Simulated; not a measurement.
# P3Ag3Ca3, PBE: a self-consistent calculation at fixed positions

Program: an electronic-structure code (development build), plane waves with its own PAW datasets. The cell is a slab in vacuum. It was generated, and needn't be a real material.

## Input

Lengths are in Å, energies in eV and positions fractional. Keys for the starting density, mixing and convergence are left out.

```yaml
crystal:
  lattice:
    - [7.152619, 0.0, 0.0]
    - [-3.473353, 6.199019, 0.0]
    - [0.0, 0.0, 15.35183]
  atoms:
    - { symbol: P, position: [0.333155, 0.64948, 0.206325] }
    - { symbol: P, position: [0.684845, 0.339848, 0.212259] }
    - { symbol: Ag, position: [0.247173, 0.027726, 0.212722] }
    - { symbol: Ag, position: [0.76074, 0.746685, 0.217253] }
    - { symbol: Ag, position: [0.996657, 0.257415, 0.213981] }
    - { symbol: Ca, position: [0.616192, 0.005687, 0.068979] }
    - { symbol: Ca, position: [0.390349, 0.400495, 0.065749] }
    - { symbol: Ca, position: [0.009233, 0.601331, 0.076317] }
    - { symbol: P, position: [0.028501, 0.023562, 0.061724] }
kpoints:
  mp_grid: { grid: [3, 3, 1], shift: [0.5, 0.5, 0.0] }
magnetization:
  spin_polarized: false
scf:
  occupations: { method: fermi_dirac, width: 0.0108 }
  lower_state_search: "off"
hamiltonian:
  pseudopotentials: { kind: paw }
  xc: pbe
basis:
  ecutwfc: 420
```

## Result

- Free energy: -30489.5385 eV per cell, -3387.7265 eV per atom (its zero depends on the PAW datasets)
- Energy extrapolated to zero smearing: -30489.5350 eV per cell
- Valence electrons: 102
- k-points at the start of the run: 5
- Spin: not polarised

Electrons near each atom are the smooth valence density's integral over a sphere (radii in Å: P 1.39, Ag 1.40, Ca 1.40). The spheres may overlap, only waves up to 11 Å⁻¹ are summed, and the values aren't ionic charges.

| Atom | Electrons |
|---|---|
| P 1 | 4.21 |
| P 2 | 4.24 |
| Ag 3 | 17.90 |
| Ag 4 | 17.91 |
| Ag 5 | 17.99 |
| Ca 6 | 8.37 |
| Ca 7 | 8.46 |
| Ca 8 | 8.42 |
| P 9 | 4.31 |

Long-wave Fourier components of the smooth valence density, as its integral over the cell times exp(-iG·r), in electrons:

| h k l | d, Å | Re | Im |
|---|---|---|---|
| 0 0 1 | 15.352 | 45.3 | -78.4 |
| 0 0 2 | 7.676 | -35.9 | -50.9 |
| 1 0 0 | 6.240 | 14.7 | -0.48 |
| 0 1 0 | 6.199 | 10.1 | -3.91 |
| 1 -1 0 | 6.151 | 14.3 | 0.28 |
| 1 0 1 | 5.781 | 3.30 | -15.8 |
| 1 0 -1 | 5.781 | 2.60 | 13.0 |
| 0 1 1 | 5.748 | -1.12 | -11.6 |
| 0 1 -1 | 5.748 | 4.73 | 8.03 |
| 1 -1 1 | 5.710 | 1.99 | -12.6 |
| 1 -1 -1 | 5.710 | 3.10 | 14.5 |
| 0 0 3 | 5.117 | -28.6 | 17.3 |
| 1 0 2 | 4.842 | -14.8 | -7.65 |
| 1 0 -2 | 4.842 | -12.2 | 4.34 |

This state isn't known to be the ground state.
